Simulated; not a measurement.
# Sc4Te4, a composed functional: a self-consistent calculation at fixed positions

Program: an electronic-structure code (development build), plane waves with its own PAW datasets. The cell is a slab in vacuum. It was generated, and needn't be a real material.

## Input

Lengths are in Å, energies in eV and positions fractional. Keys for the starting density, mixing and convergence are left out.

```yaml
crystal:
  lattice:
    - [6.781011, 0.0, 0.0]
    - [-0.006895, 4.141412, 0.0]
    - [0.0, 0.0, 19.396093]
  atoms:
    - { symbol: Sc, position: [0.979847, 0.766699, 0.095131] }
    - { symbol: Sc, position: [0.003484, 0.270833, 0.279893] }
    - { symbol: Sc, position: [0.504208, 0.759654, 0.09059] }
    - { symbol: Sc, position: [0.500787, 0.232856, 0.271212] }
    - { symbol: Te, position: [0.249677, 0.26525, 0.027627] }
    - { symbol: Te, position: [0.268257, 0.729643, 0.213384] }
    - { symbol: Te, position: [0.753043, 0.235121, 0.152533] }
    - { symbol: Te, position: [0.738512, 0.731399, 0.340665] }
kpoints:
  mp_grid: { grid: [3, 4, 1], shift: [0.5, 0.5, 0.0] }
magnetization:
  spin_polarized: false
scf:
  occupations: { method: fermi_dirac }
  lower_state_search: "off"
hamiltonian:
  pseudopotentials: { kind: paw }
  xc: { exchange: { b88: 0.17, rpw86: 0.83 }, correlation: lda }
basis:
  ecutwfc: 420
```

## Result

- Free energy: -37051.9271 eV per cell, -4631.4909 eV per atom (its zero depends on the PAW datasets)
- Energy extrapolated to zero smearing: -37051.7983 eV per cell
- Valence electrons: 108
- k-points at the start of the run: 6
- Spin: not polarised

Electrons near each atom are the smooth valence density's integral over a sphere (radii in Å: Sc 1.40, Te 1.40). The spheres may overlap, only waves up to 11 Å⁻¹ are summed, and the values aren't ionic charges.

| Atom | Electrons |
|---|---|
| Sc 1 | 9.55 |
| Sc 2 | 9.49 |
| Sc 3 | 9.55 |
| Sc 4 | 9.60 |
| Te 5 | 14.23 |
| Te 6 | 14.38 |
| Te 7 | 14.41 |
| Te 8 | 14.25 |

Long-wave Fourier components of the smooth valence density, as its integral over the cell times exp(-iG·r), in electrons:

| h k l | d, Å | Re | Im |
|---|---|---|---|
| 0 0 1 | 19.396 | 34.2 | -77.4 |
| 0 0 2 | 9.698 | -22.1 | -24.6 |
| 1 0 0 | 6.781 | -2.46 | 1.35 |
| 0 0 3 | 6.465 | 8.85 | -3.64 |
| 1 0 1 | 6.401 | 7.64 | -13.3 |
| 1 0 -1 | 6.401 | -8.32 | -17.5 |
| 1 0 2 | 5.557 | -7.23 | -9.95 |
| 1 0 -2 | 5.557 | 10.3 | -10.6 |
| 0 0 4 | 4.849 | 1.22 | -22.0 |
| 1 0 3 | 4.679 | 10.2 | -4.53 |
| 1 0 -3 | 4.679 | -9.52 | -1.51 |
| 0 1 0 | 4.141 | -1.82 | -0.01 |
| 0 1 1 | 4.050 | 3.99 | -5.16 |
| 0 1 -1 | 4.050 | -1.81 | -7.92 |

This state isn't known to be the ground state.
